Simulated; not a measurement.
# C6Mo4Ho4, PBE: a self-consistent calculation at fixed positions

Program: an electronic-structure code (development build), plane waves with its own PAW datasets. The cell is a slab in vacuum. It was generated, and needn't be a real material.

## Input

Lengths are in Å, energies in eV and positions fractional. Keys for the starting density, mixing and convergence are left out.

```yaml
crystal:
  lattice:
    - [5.968773, 0.0, 0.0]
    - [2.168233, 5.208682, 0.0]
    - [0.0, 0.0, 17.929097]
  atoms:
    - { symbol: C, position: [0.365875, 0.765105, 0.162534] }
    - { symbol: C, position: [0.179644, 0.906509, 0.339505] }
    - { symbol: C, position: [0.41203, 0.312364, 0.08088] }
    - { symbol: C, position: [0.25394, 0.405287, 0.25457] }
    - { symbol: C, position: [0.94112, 0.019191, 0.033218] }
    - { symbol: C, position: [0.780895, 0.105528, 0.211844] }
    - { symbol: Mo, position: [0.241106, 0.683353, 0.057019] }
    - { symbol: Mo, position: [0.076888, 0.783535, 0.234646] }
    - { symbol: Mo, position: [0.697688, 0.321359, 0.005087] }
    - { symbol: Mo, position: [0.52504, 0.430437, 0.181048] }
    - { symbol: Ho, position: [0.675201, 0.913486, 0.098638] }
    - { symbol: Ho, position: [0.520576, 0.979796, 0.273893] }
    - { symbol: Ho, position: [0.085878, 0.230821, 0.141878] }
    - { symbol: Ho, position: [0.908693, 0.33093, 0.310883] }
kpoints:
  mp_grid: { grid: [3, 4, 1], shift: [0.5, 0.0, 0.0] }
magnetization:
  spin_polarized: false
scf:
  occupations: { method: fermi_dirac }
  lower_state_search: "off"
hamiltonian:
  pseudopotentials: { kind: paw }
  xc: pbe
basis:
  ecutwfc: 420
```

## Result

- Free energy: -66588.9184 eV per cell, -4756.3513 eV per atom (its zero depends on the PAW datasets)
- Energy extrapolated to zero smearing: -66587.6182 eV per cell
- Valence electrons: 164
- k-points at the start of the run: 7
- Spin: not polarised

Electrons near each atom are the smooth valence density's integral over a sphere (radii in Å: C 1.06, Mo 1.40, Ho 1.40). The spheres may overlap, only waves up to 11 Å⁻¹ are summed, and the values aren't ionic charges.

| Atom | Electrons |
|---|---|
| C 1 | 4.17 |
| C 2 | 3.42 |
| C 3 | 3.98 |
| C 4 | 3.82 |
| C 5 | 4.01 |
| C 6 | 4.07 |
| Mo 7 | 12.89 |
| Mo 8 | 13.07 |
| Mo 9 | 12.87 |
| Mo 10 | 13.56 |
| Ho 11 | 19.27 |
| Ho 12 | 19.19 |
| Ho 13 | 19.10 |
| Ho 14 | 19.08 |

Long-wave Fourier components of the smooth valence density, as the integral over the cell of the density times exp(-iG·r), in electrons:

| h k l | d, Å | Re | Im |
|---|---|---|---|
| 0 0 1 | 17.929 | 60.8 | -116 |
| 0 0 2 | 8.964 | -34.4 | -46.6 |
| 0 0 3 | 5.976 | 6.60 | 1.09 |
| 1 0 0 | 5.510 | 0.46 | 7.95 |
| 1 0 1 | 5.267 | -7.57 | 1.95 |
| 1 0 -1 | 5.267 | -8.30 | 7.34 |
| 0 1 0 | 5.209 | 14.4 | -17.5 |
| 0 1 1 | 5.002 | -8.91 | -16.2 |
| 0 1 -1 | 5.002 | 14.3 | 11.1 |
| 1 1 0 | 4.822 | 8.55 | -3.72 |
| 1 0 2 | 4.694 | -9.65 | 14.9 |
| 1 0 -2 | 4.694 | 1.58 | -1.39 |
| 1 1 1 | 4.656 | 6.24 | 17.3 |
| 1 1 -1 | 4.656 | 20.2 | 8.57 |

This state isn't known to be the ground state. Spin polarisation was switched off, and a magnetic state may lie much lower.
